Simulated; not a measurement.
# Cu2CaS2, HSE06: a self-consistent calculation at fixed positions

Program: an electronic-structure code (development build), plane waves with its own PAW datasets. The cell is strained, with displaced atoms. It was generated, and needn't be a real material.

## Input

Lengths are in Å, energies in eV and positions fractional. Keys for the starting density, mixing and convergence are left out.

```yaml
crystal:
  lattice:
    - [2.04234, 3.418813, -0.042891]
    - [-1.895619, 3.334103, -0.015575]
    - [-0.045224, -0.055885, 6.568481]
  atoms:
    - { symbol: Cu, position: [0.386101, 0.334167, 0.368602], spin: 1.0 }
    - { symbol: Cu, position: [0.65617, 0.66789, 0.632533], spin: 1.0 }
    - { symbol: Ca, position: [0.007518, 0.953448, 0.977579] }
    - { symbol: S, position: [0.322159, 0.346397, 0.726756] }
    - { symbol: S, position: [0.674368, 0.651781, 0.266032] }
kpoints:
  mp_grid: { grid: [3, 3, 2], shift: [0, 0, 0] }
magnetization:
  spin_polarized: true
scf:
  occupations: { method: fermi_dirac }
hamiltonian:
  pseudopotentials: { kind: paw }
  xc: hse06
basis:
  ecutwfc: 420
```

## Result

The hybrid ran on the mesh above. Its free energy and density were then corrected to a 5×5×3 mesh, by adding the change that a PBE run showed between the two meshes.

- Free energy: -16876.2934 eV per cell, -3375.2587 eV per atom (its zero depends on the PAW datasets)
- Valence electrons: 60
- k-points at the start of the run: 10
- Spin: collinear, with every site's spin moment under 0.01 μB

Electrons near each atom are the smooth valence density's integral over a sphere (radii in Å: Cu 1.40, Ca 1.40, S 1.32). The spheres may overlap, only waves up to 11 Å⁻¹ are summed, and the values aren't ionic charges.

| Atom | Electrons |
|---|---|
| Cu 1 | 18.81 |
| Cu 2 | 18.77 |
| Ca 3 | 8.46 |
| S 4 | 5.57 |
| S 5 | 5.55 |

Long-wave Fourier components of the smooth valence density, as its integral over the cell times exp(-iG·r), in electrons:

| h k l | d, Å | Re | Im |
|---|---|---|---|
| 0 0 1 | 6.567 | -16.9 | 1.21 |
| 1 0 0 | 3.465 | -17.0 | 2.38 |
| 1 1 0 | 3.374 | -6.78 | 2.81 |
| 0 1 0 | 3.337 | -13.0 | 1.85 |
| 0 0 2 | 3.284 | -2.90 | 1.45 |
| 1 0 -1 | 3.090 | 30.3 | -4.85 |
| 1 0 1 | 3.039 | 7.61 | 1.12 |
| 1 1 -1 | 3.022 | -3.47 | 2.49 |
| 1 1 1 | 2.981 | 27.2 | -1.88 |
| 0 1 1 | 2.979 | 0.79 | 2.55 |
| 0 1 -1 | 2.972 | 30.0 | 0.84 |
| 1 0 -2 | 2.408 | -11.5 | 0.73 |
| 1 1 -2 | 2.373 | 30.2 | -3.54 |
| 1 0 2 | 2.360 | 25.6 | -1.81 |

This state isn't known to be the ground state.
